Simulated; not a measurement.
# Tl2Ta2S4, a composed functional: a self-consistent calculation at fixed positions

Program: an electronic-structure code (development build), plane waves with its own PAW datasets. The cell is a known structure type with other elements put in, at an estimated volume, with no exact symmetry. It was generated, and needn't be a real material.

## Input

Lengths are in Å, energies in eV and positions fractional. Keys for the starting density, mixing and convergence are left out.

```yaml
crystal:
  lattice:
    - [0.00249849, -0.00241672, 6.27718172]
    - [3.9413043, -3.93825564, 3.14167536]
    - [3.93895017, 3.9384, -3.13853988]
  atoms:
    - { symbol: Tl, position: [0.25592, 0.996272, 0.006963] }
    - { symbol: Tl, position: [0.749134, 0.000686, 0.993618] }
    - { symbol: Ta, position: [0.757299, 0.495916, 0.501431] }
    - { symbol: Ta, position: [0.253266, 0.500153, 0.49794] }
    - { symbol: S, position: [0.661808, 0.499802, 0.825184] }
    - { symbol: S, position: [0.154114, 0.181296, 0.502321] }
    - { symbol: S, position: [0.343127, 0.497824, 0.181993] }
    - { symbol: S, position: [0.858276, 0.80799, 0.508032] }
kpoints:
  mp_grid: { grid: [4, 3, 3], shift: [0.0, 0.5, 0.5] }
magnetization:
  spin_polarized: false
scf:
  occupations: { method: fermi_dirac }
  lower_state_search: "off"
hamiltonian:
  pseudopotentials: { kind: paw }
  xc: { exchange: r2scan, correlation: pbesol }
total_charge: 2
basis:
  ecutwfc: 500
```

## Result

- Free energy: -46516.5274 eV per cell, -5814.5659 eV per atom (its zero depends on the PAW datasets)
- Energy extrapolated to zero smearing: -46516.4414 eV per cell
- Valence electrons: 74
- k-points at the start of the run: 19
- Spin: not polarised

Electrons near each atom are the smooth valence density's integral over a sphere (radii in Å: Tl 1.40, Ta 1.40, S 1.32). The spheres may overlap, only waves up to 11 Å⁻¹ are summed, and the values aren't ionic charges.

| Atom | Electrons |
|---|---|
| Tl 1 | 11.09 |
| Tl 2 | 11.09 |
| Ta 3 | 11.12 |
| Ta 4 | 11.13 |
| S 5 | 5.38 |
| S 6 | 5.43 |
| S 7 | 5.42 |
| S 8 | 5.46 |

Long-wave Fourier components of the smooth valence density, as its integral over the cell times exp(-iG·r), in electrons:

| h k l | d, Å | Re | Im |
|---|---|---|---|
| 0 0 1 | 5.570 | -4.86 | 0.14 |
| 0 1 0 | 5.570 | -5.32 | 0.00 |
| 1 1 0 | 4.912 | 0.12 | -0.01 |
| 1 1 -1 | 4.910 | 0.39 | 0.06 |
| 1 0 -1 | 4.908 | -0.16 | 0.06 |
| 1 0 0 | 4.907 | 0.35 | -0.14 |
| 0 1 1 | 3.940 | 28.0 | 0.41 |
| 0 1 -1 | 3.937 | 28.3 | 0.11 |
| 2 1 -1 | 3.139 | -16.5 | 1.00 |
| 1 2 0 | 3.074 | -8.51 | -0.17 |
| 1 1 1 | 3.073 | 7.65 | -0.28 |
| 1 2 -1 | 3.073 | 9.43 | 0.39 |
| 1 0 -2 | 3.072 | 9.41 | 0.25 |
| 1 1 -2 | 3.072 | -7.07 | -0.40 |

This state isn't known to be the ground state.
